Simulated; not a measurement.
# BF6K2Ce, r2SCAN: a self-consistent calculation at fixed positions

Program: an electronic-structure code (development build), plane waves with its own PAW datasets. The cell is a known structure type with other elements put in, then strained and with its atoms displaced. It was generated, and needn't be a real material.

## Input

Lengths are in Å, energies in eV and positions fractional. Keys for the starting density, mixing and convergence are left out.

```yaml
crystal:
  lattice:
    - [0.052038, 4.2181, 4.171883]
    - [4.222574, 0.038682, 4.18524]
    - [4.163457, 4.17234, 0.097799]
  atoms:
    - { symbol: B, position: [0.002599, 0.022231, 0.984934] }
    - { symbol: F, position: [0.796704, 0.189897, 0.260887] }
    - { symbol: F, position: [0.234397, 0.743843, 0.230778] }
    - { symbol: F, position: [0.179833, 0.80511, 0.787136] }
    - { symbol: F, position: [0.763707, 0.255943, 0.746174] }
    - { symbol: F, position: [0.239103, 0.231059, 0.792065] }
    - { symbol: F, position: [0.800963, 0.809184, 0.162415] }
    - { symbol: K, position: [0.240608, 0.235237, 0.264848] }
    - { symbol: K, position: [0.73094, 0.754909, 0.797509] }
    - { symbol: Ce, position: [0.5142, 0.502559, 0.492993] }
kpoints:
  mp_grid: { grid: [4, 4, 4], shift: [0.0, 0.0, 0.0] }
magnetization:
  spin_polarized: false
scf:
  occupations: { method: tetrahedron }
  lower_state_search: standard
hamiltonian:
  pseudopotentials: { kind: paw }
  xc: r2scan
basis:
  ecutwfc: 500
```

## Result

- Free energy: -14695.2322 eV per cell, -1469.5232 eV per atom (its zero depends on the PAW datasets)
- Valence electrons: 75
- k-points at the start of the run: 36
- Spin: not polarised

Electrons near each atom are the smooth valence density's integral over a sphere (radii in Å: B 1.15, F 0.96, K 1.40, Ce 1.40). The spheres may overlap, only waves up to 11 Å⁻¹ are summed, and the values aren't ionic charges.

| Atom | Electrons |
|---|---|
| B 1 | 2.59 |
| F 2 | 6.75 |
| F 3 | 6.74 |
| F 4 | 6.76 |
| F 5 | 6.78 |
| F 6 | 6.76 |
| F 7 | 6.77 |
| K 8 | 7.84 |
| K 9 | 7.85 |
| Ce 10 | 9.61 |

Long-wave Fourier components of the smooth valence density, as its integral over the cell times exp(-iG·r), in electrons:

| h k l | d, Å | Re | Im |
|---|---|---|---|
| 1 1 1 | 4.873 | -4.10 | 0.47 |
| 0 1 0 | 4.813 | 2.10 | -0.54 |
| 1 0 0 | 4.792 | 2.02 | 0.67 |
| 0 0 1 | 4.722 | 2.24 | 0.20 |
| 1 0 1 | 4.175 | 8.05 | -0.48 |
| 0 1 1 | 4.166 | 10.0 | 4.78 |
| 1 1 0 | 4.128 | 10.0 | 1.40 |
| 1 2 1 | 2.972 | 6.02 | 2.59 |
| 2 1 1 | 2.966 | 5.23 | 1.02 |
| 1 -1 0 | 2.952 | 7.35 | -0.03 |
| 1 1 2 | 2.946 | 4.09 | -1.64 |
| 0 1 -1 | 2.906 | 6.12 | 6.36 |
| 1 0 -1 | 2.894 | 7.40 | 1.44 |
| 2 1 2 | 2.534 | -7.80 | 0.08 |

This state isn't known to be the ground state.
